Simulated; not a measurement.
# Ba7F16, PBE: a self-consistent calculation at fixed positions

Program: an electronic-structure code (development build), plane waves with its own PAW datasets. The cell is a crystal's, with a point defect. It was generated, and needn't be a real material.

## Input

Lengths are in Å, energies in eV and positions fractional. Keys for the starting density, mixing and convergence are left out.

```yaml
crystal:
  lattice:
    - [0.0, 6.23854916, 6.23854916]
    - [6.23854916, 0.0, 6.23854916]
    - [6.23854916, 6.23854916, 0.0]
  atoms:
    - { symbol: Ba, position: [0.0, 0.0, 0.5] }
    - { symbol: Ba, position: [0.0, 0.5, 0.0] }
    - { symbol: Ba, position: [0.0, 0.5, 0.5] }
    - { symbol: Ba, position: [0.5, 0.0, 0.0] }
    - { symbol: Ba, position: [0.5, 0.0, 0.5] }
    - { symbol: Ba, position: [0.5, 0.5, 0.0] }
    - { symbol: Ba, position: [0.5, 0.5, 0.5] }
    - { symbol: F, position: [0.125, 0.125, 0.125], spin: 0.125 }
    - { symbol: F, position: [0.125, 0.125, 0.625], spin: 0.125 }
    - { symbol: F, position: [0.125, 0.625, 0.125], spin: 0.125 }
    - { symbol: F, position: [0.125, 0.625, 0.625] }
    - { symbol: F, position: [0.625, 0.125, 0.125], spin: 0.125 }
    - { symbol: F, position: [0.625, 0.125, 0.625] }
    - { symbol: F, position: [0.625, 0.625, 0.125] }
    - { symbol: F, position: [0.625, 0.625, 0.625] }
    - { symbol: F, position: [0.375, 0.375, 0.375] }
    - { symbol: F, position: [0.375, 0.375, 0.875] }
    - { symbol: F, position: [0.375, 0.875, 0.375] }
    - { symbol: F, position: [0.375, 0.875, 0.875], spin: 0.125 }
    - { symbol: F, position: [0.875, 0.375, 0.375] }
    - { symbol: F, position: [0.875, 0.375, 0.875], spin: 0.125 }
    - { symbol: F, position: [0.875, 0.875, 0.375], spin: 0.125 }
    - { symbol: F, position: [0.875, 0.875, 0.875], spin: 0.125 }
kpoints:
  mp_grid: { grid: [3, 3, 3], shift: [0.0, 0.0, 0.0] }
magnetization:
  spin_polarized: true
scf:
  occupations: { method: fermi_dirac, width: 0.0559 }
hamiltonian:
  pseudopotentials: { kind: paw }
  xc: pbe
basis:
  ecutwfc: 420
total_charge: -1
```

## Result

- Free energy: -54614.0685 eV per cell, -2374.5247 eV per atom (its zero depends on the PAW datasets)
- Energy extrapolated to zero smearing: -54613.9986 eV per cell
- Valence electrons: 183
- k-points at the start of the run: 4
- Spin: collinear
- Total spin moment of the cell: about 0.9 μB

Electrons near each atom are the smooth valence density's integral over a sphere (radii in Å: Ba 1.40, F 0.96). The spheres may overlap, only waves up to 11 Å⁻¹ are summed, and the values aren't ionic charges. The spin moments are the program's own, from other spheres that don't overlap.

| Atom | Electrons | Spin moment, μB |
|---|---|---|
| Ba 1 | 7.36 | 0.00 |
| Ba 2 | 7.36 | 0.00 |
| Ba 3 | 7.36 | 0.00 |
| Ba 4 | 7.36 | 0.00 |
| Ba 5 | 7.36 | 0.00 |
| Ba 6 | 7.36 | 0.00 |
| Ba 7 | 7.36 | 0.00 |
| F 8 | 6.64 | 0.12 |
| F 9 | 6.64 | 0.12 |
| F 10 | 6.64 | 0.12 |
| F 11 | 6.70 | 0.00 |
| F 12 | 6.64 | 0.12 |
| F 13 | 6.70 | 0.00 |
| F 14 | 6.70 | 0.00 |
| F 15 | 6.70 | 0.00 |
| F 16 | 6.70 | 0.00 |
| F 17 | 6.70 | 0.00 |
| F 18 | 6.70 | 0.00 |
| F 19 | 6.64 | 0.12 |
| F 20 | 6.70 | 0.00 |
| F 21 | 6.64 | 0.12 |
| F 22 | 6.64 | 0.12 |
| F 23 | 6.64 | 0.12 |

Long-wave Fourier components of the smooth valence density, as its integral over the cell times exp(-iG·r), in electrons:

| h k l | d, Å | Re | Im |
|---|---|---|---|
| 0 0 1 | 7.204 | -7.70 | 0.00 |
| 0 1 0 | 7.204 | -7.70 | 0.00 |
| 1 0 0 | 7.204 | -7.70 | 0.00 |
| 1 1 1 | 7.204 | -7.70 | 0.00 |
| 0 1 1 | 6.239 | -7.23 | 0.00 |
| 1 0 1 | 6.239 | -7.23 | 0.00 |
| 1 1 0 | 6.239 | -7.23 | 0.00 |
| 0 1 -1 | 4.411 | -5.70 | 0.00 |
| 1 0 -1 | 4.411 | -5.70 | 0.00 |
| 1 1 2 | 4.411 | -5.70 | 0.00 |
| 1 2 1 | 4.411 | -5.70 | 0.00 |
| 1 -1 0 | 4.411 | -5.70 | 0.00 |
| 2 1 1 | 4.411 | -5.70 | 0.00 |
| 0 1 2 | 3.762 | -4.78 | 0.00 |

This state isn't known to be the ground state.
